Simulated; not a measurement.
# ZrP, r2SCAN: a self-consistent calculation at fixed positions

Program: an electronic-structure code (development build), plane waves with its own PAW datasets. The cell matches entry 9008780 of the Crystallography Open Database, at 0.985 times its volume per atom.

## Input

Lengths are in Å, energies in eV and positions fractional. Keys for the starting density, mixing and convergence are left out.

```yaml
crystal:
  lattice:
    - [0.0, 2.622038, 2.622038]
    - [2.622038, 0.0, 2.622038]
    - [2.622038, 2.622038, 0.0]
  atoms:
    - { symbol: Zr, position: [0.0, 0.0, 0.0] }
    - { symbol: P, position: [0.5, 0.5, 0.5] }
kpoints:
  mp_grid: { grid: [6, 6, 6], shift: [0.0, 0.0, 0.0] }
magnetization:
  spin_polarized: false
scf:
  occupations: { method: fermi_dirac, width: 0.0546 }
  lower_state_search: "off"
hamiltonian:
  pseudopotentials: { kind: paw }
  xc: r2scan
basis:
  ecutwfc: 500
```

## Result

- Free energy: -4957.2164 eV per cell, -2478.6082 eV per atom (its zero depends on the PAW datasets)
- Energy extrapolated to zero smearing: -4957.2076 eV per cell
- Valence electrons: 17
- k-points at the start of the run: 16
- Spin: not polarised

Electrons near each atom are the smooth valence density's integral over a sphere (radii in Å: Zr 1.40, P 1.39). The spheres may overlap, only waves up to 11 Å⁻¹ are summed, and the values aren't ionic charges.

| Atom | Electrons |
|---|---|
| Zr 1 | 10.11 |
| P 2 | 4.97 |

Long-wave Fourier components of the smooth valence density, as its integral over the cell times exp(-iG·r), in electrons:

| h k l | d, Å | Re | Im |
|---|---|---|---|
| 0 0 1 | 3.028 | 4.06 | 0.00 |
| 0 1 0 | 3.028 | 4.06 | 0.00 |
| 1 0 0 | 3.028 | 4.06 | 0.00 |
| 1 1 1 | 3.028 | 4.06 | 0.00 |
| 0 1 1 | 2.622 | 6.23 | 0.00 |
| 1 0 1 | 2.622 | 6.23 | 0.00 |
| 1 1 0 | 2.622 | 6.23 | 0.00 |
| 0 1 -1 | 1.854 | 2.77 | 0.00 |
| 1 0 -1 | 1.854 | 2.77 | 0.00 |
| 1 1 2 | 1.854 | 2.77 | 0.00 |
| 1 2 1 | 1.854 | 2.77 | 0.00 |
| 1 -1 0 | 1.854 | 2.77 | 0.00 |
| 2 1 1 | 1.854 | 2.77 | 0.00 |
| 0 1 2 | 1.581 | 1.93 | 0.00 |

This state isn't known to be the ground state.
